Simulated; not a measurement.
# Br2O2Sc2, r2SCAN with spin-orbit coupling: a self-consistent calculation at fixed positions

Program: an electronic-structure code (development build), plane waves with its own PAW datasets. The cell is strained, with displaced atoms. It was generated, and needn't be a real material.

## Input

Lengths are in Å, energies in eV and positions fractional. Keys for the starting density, mixing and convergence are left out.

```yaml
crystal:
  lattice:
    - [3.567316, 0.005226, 0.038098]
    - [0.00582, 3.891393, 0.046894]
    - [0.093354, 0.103174, 8.068398]
  atoms:
    - { symbol: Br, position: [0.248707, 0.247603, 0.165139] }
    - { symbol: Br, position: [0.748169, 0.746979, 0.835329] }
    - { symbol: O, position: [0.758601, 0.757361, 0.463816] }
    - { symbol: O, position: [0.262384, 0.260648, 0.530551] }
    - { symbol: Sc, position: [0.745731, 0.249942, 0.397449] }
    - { symbol: Sc, position: [0.255066, 0.745874, 0.605514] }
kpoints:
  mp_grid: { grid: [5, 5, 3], shift: [0.5, 0.5, 0.0] }
magnetization:
  noncollinear: true
  spin_orbit: true
scf:
  occupations: { method: gaussian, width: 0.0103 }
hamiltonian:
  pseudopotentials: { kind: paw_fr }
  xc: r2scan
basis:
  ecutwfc: 500
```

## Result

- Free energy: -11008.5443 eV per cell, -1834.7574 eV per atom (its zero depends on the PAW datasets)
- Energy extrapolated to zero smearing: -11008.5443 eV per cell
- Valence electrons: 48
- k-points at the start of the run: 38
- Spin: spinor wavefunctions, with every site's spin moment under 0.01 μB

Electrons near each atom are the smooth valence density's integral over a sphere (radii in Å: Br 1.40, O 0.95, Sc 1.40). The spheres may overlap, only waves up to 11 Å⁻¹ are summed, and the values aren't ionic charges.

| Atom | Electrons |
|---|---|
| Br 1 | 6.21 |
| Br 2 | 6.21 |
| O 3 | 5.84 |
| O 4 | 5.85 |
| Sc 5 | 10.15 |
| Sc 6 | 10.04 |

Long-wave Fourier components of the smooth valence density, as the integral over the cell of the density times exp(-iG·r), in electrons:

| h k l | d, Å | Re | Im |
|---|---|---|---|
| 0 0 1 | 8.065 | -20.6 | -0.09 |
| 0 0 2 | 4.033 | 9.29 | 0.27 |
| 0 1 0 | 3.890 | -0.30 | 0.00 |
| 1 0 0 | 3.567 | -0.55 | 0.01 |
| 0 1 1 | 3.539 | -12.8 | -0.22 |
| 0 1 -1 | 3.471 | 13.0 | 0.45 |
| 1 0 1 | 3.289 | 4.69 | -0.27 |
| 1 0 -1 | 3.235 | -3.87 | 0.16 |
| 0 1 2 | 2.835 | 3.47 | -0.06 |
| 0 1 -2 | 2.766 | -3.79 | -0.61 |
| 1 0 2 | 2.701 | -18.8 | 0.32 |
| 0 0 3 | 2.688 | -7.13 | -0.47 |
| 1 0 -2 | 2.643 | 17.9 | -0.13 |
| 1 1 0 | 2.632 | -1.46 | 1.03 |

This state isn't known to be the ground state.
